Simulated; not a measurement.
# CrF3Cs, PBE +U: a self-consistent calculation at fixed positions

Program: an electronic-structure code (development build), plane waves with its own PAW datasets. The cell is a known structure type with other elements put in, at an estimated volume. It was generated, and needn't be a real material.

## Input

Lengths are in Å, energies in eV and positions fractional. Keys for the starting density, mixing and convergence are left out.

```yaml
crystal:
  lattice:
    - [4.329264, 0.0, 0.0]
    - [0.0, 4.329264, 0.0]
    - [0.0, 0.0, 4.329264]
  atoms:
    - { symbol: Cr, position: [0.0, 0.0, 0.0], spin: 4.0 }
    - { symbol: F, position: [0.5, 0.0, 0.0] }
    - { symbol: F, position: [0.0, 0.5, 0.0] }
    - { symbol: F, position: [0.0, 0.0, 0.5] }
    - { symbol: Cs, position: [0.5, 0.5, 0.5] }
kpoints:
  mp_grid: { grid: [4, 4, 4], shift: [0.5, 0.5, 0.5] }
magnetization:
  spin_polarized: true
scf:
  occupations: { method: fermi_dirac }
hamiltonian:
  pseudopotentials: { kind: paw }
  xc: pbe
  hubbard:
    projectors: all-electron-ortho-atomic
    sites: [{ species: Cr, l: d, u_eff: 2.47 }]
basis:
  ecutwfc: 420
```

## Result

- Free energy: -11476.4919 eV per cell, -2295.2984 eV per atom (its zero depends on the PAW datasets)
- Energy extrapolated to zero smearing: -11476.4773 eV per cell
- Valence electrons: 44
- k-points at the start of the run: 4
- Spin: collinear
- Total spin moment of the cell: about 4.0 μB

Electrons near each atom are the smooth valence density's integral over a sphere (radii in Å: Cr 1.40, F 0.96, Cs 1.40). The spheres may overlap, only waves up to 11 Å⁻¹ are summed, and the values aren't ionic charges. The spin moments are the program's own, from other spheres that don't overlap.

| Atom | Electrons | Spin moment, μB |
|---|---|---|
| Cr 1 | 12.99 | 3.34 |
| F 2 | 6.70 | 0.00 |
| F 3 | 6.70 | 0.00 |
| F 4 | 6.70 | 0.00 |
| Cs 5 | 6.73 | 0.00 |

Eigenvalues of the Hubbard occupation matrices (spin up; spin down):

- Cr 1 3d: 0.60 0.60 0.99 0.99 0.99; 0.04 0.04 0.04 0.09 0.09

Long-wave Fourier components of the smooth valence density, as the integral over the cell of the density times exp(-iG·r), in electrons:

| h k l | d, Å | Re | Im |
|---|---|---|---|
| 0 0 1 | 4.329 | 12.3 | 0.00 |
| 0 1 0 | 4.329 | 12.3 | 0.00 |
| 1 0 0 | 4.329 | 12.3 | 0.00 |
| 0 1 1 | 3.061 | 7.00 | 0.00 |
| 0 1 -1 | 3.061 | 7.00 | 0.00 |
| 1 0 1 | 3.061 | 7.00 | 0.00 |
| 1 0 -1 | 3.061 | 7.00 | 0.00 |
| 1 1 0 | 3.061 | 7.00 | 0.00 |
| 1 -1 0 | 3.061 | 7.00 | 0.00 |
| 1 1 1 | 2.499 | -8.31 | 0.00 |
| 1 1 -1 | 2.499 | -8.31 | 0.00 |
| 1 -1 1 | 2.499 | -8.31 | 0.00 |
| 1 -1 -1 | 2.499 | -8.31 | 0.00 |
| 0 0 2 | 2.165 | 21.3 | 0.00 |

This state isn't known to be the ground state.
